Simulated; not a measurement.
# W8, r2SCAN: a self-consistent calculation at fixed positions

Program: an electronic-structure code (development build), plane waves with its own PAW datasets. The cell is strained, with displaced atoms. It was generated, and needn't be a real material.

## Input

Lengths are in Å, energies in eV and positions fractional. Keys for the starting density, mixing and convergence are left out.

```yaml
crystal:
  lattice:
    - [-1.626276, 1.603132, 4.864727]
    - [3.147805, 0.06327, 3.187146]
    - [0.121806, 6.520132, 0.004734]
  atoms:
    - { symbol: W, position: [0.019772, 0.994196, 0.02528] }
    - { symbol: W, position: [0.025216, 0.999698, 0.500729] }
    - { symbol: W, position: [0.049553, 0.483694, 0.219638] }
    - { symbol: W, position: [0.490596, 0.289924, 0.376957] }
    - { symbol: W, position: [0.978294, 0.506151, 0.743662] }
    - { symbol: W, position: [0.543029, 0.734167, 0.072395] }
    - { symbol: W, position: [0.548953, 0.228496, 0.909349] }
    - { symbol: W, position: [0.531543, 0.747724, 0.559064] }
kpoints:
  mp_grid: { grid: [4, 5, 3], shift: [0.0, 0.0, 0.0] }
magnetization:
  spin_polarized: false
scf:
  occupations: { method: gaussian, width: 0.1593 }
  lower_state_search: "off"
hamiltonian:
  pseudopotentials: { kind: paw }
  xc: r2scan
basis:
  ecutwfc: 500
```

## Result

- Free energy: -83174.3831 eV per cell, -10396.7979 eV per atom (its zero depends on the PAW datasets)
- Energy extrapolated to zero smearing: -83174.3565 eV per cell
- Valence electrons: 112
- k-points at the start of the run: 31
- Spin: not polarised

Electrons near each atom are the smooth valence density's integral over a sphere (radii in Å: W 1.40). The spheres may overlap, only waves up to 11 Å⁻¹ are summed, and the values aren't ionic charges.

| Atom | Electrons |
|---|---|
| W 1 | 12.66 |
| W 2 | 12.51 |
| W 3 | 12.73 |
| W 4 | 12.67 |
| W 5 | 12.58 |
| W 6 | 12.90 |
| W 7 | 12.78 |
| W 8 | 12.59 |

Long-wave Fourier components of the smooth valence density, as its integral over the cell times exp(-iG·r), in electrons:

| h k l | d, Å | Re | Im |
|---|---|---|---|
| 0 0 1 | 6.192 | 2.74 | -4.43 |
| 1 0 0 | 4.595 | 0.23 | 2.69 |
| 1 0 1 | 4.408 | -5.36 | 4.95 |
| 1 1 0 | 4.046 | 0.20 | -1.33 |
| 0 1 0 | 4.005 | -2.14 | 0.11 |
| 1 1 1 | 3.662 | 2.19 | 0.48 |
| 0 1 -1 | 3.557 | 2.25 | -2.42 |
| 1 0 -1 | 3.238 | 5.73 | 1.42 |
| 0 1 1 | 3.198 | -1.16 | -0.43 |
| 1 1 -1 | 3.166 | -3.88 | 3.83 |
| 0 0 2 | 3.096 | 14.0 | -2.56 |
| 1 0 2 | 3.046 | -12.9 | -6.73 |
| 1 1 2 | 2.671 | 2.54 | -3.24 |
| 2 1 1 | 2.616 | 1.15 | -2.22 |

This state isn't known to be the ground state.
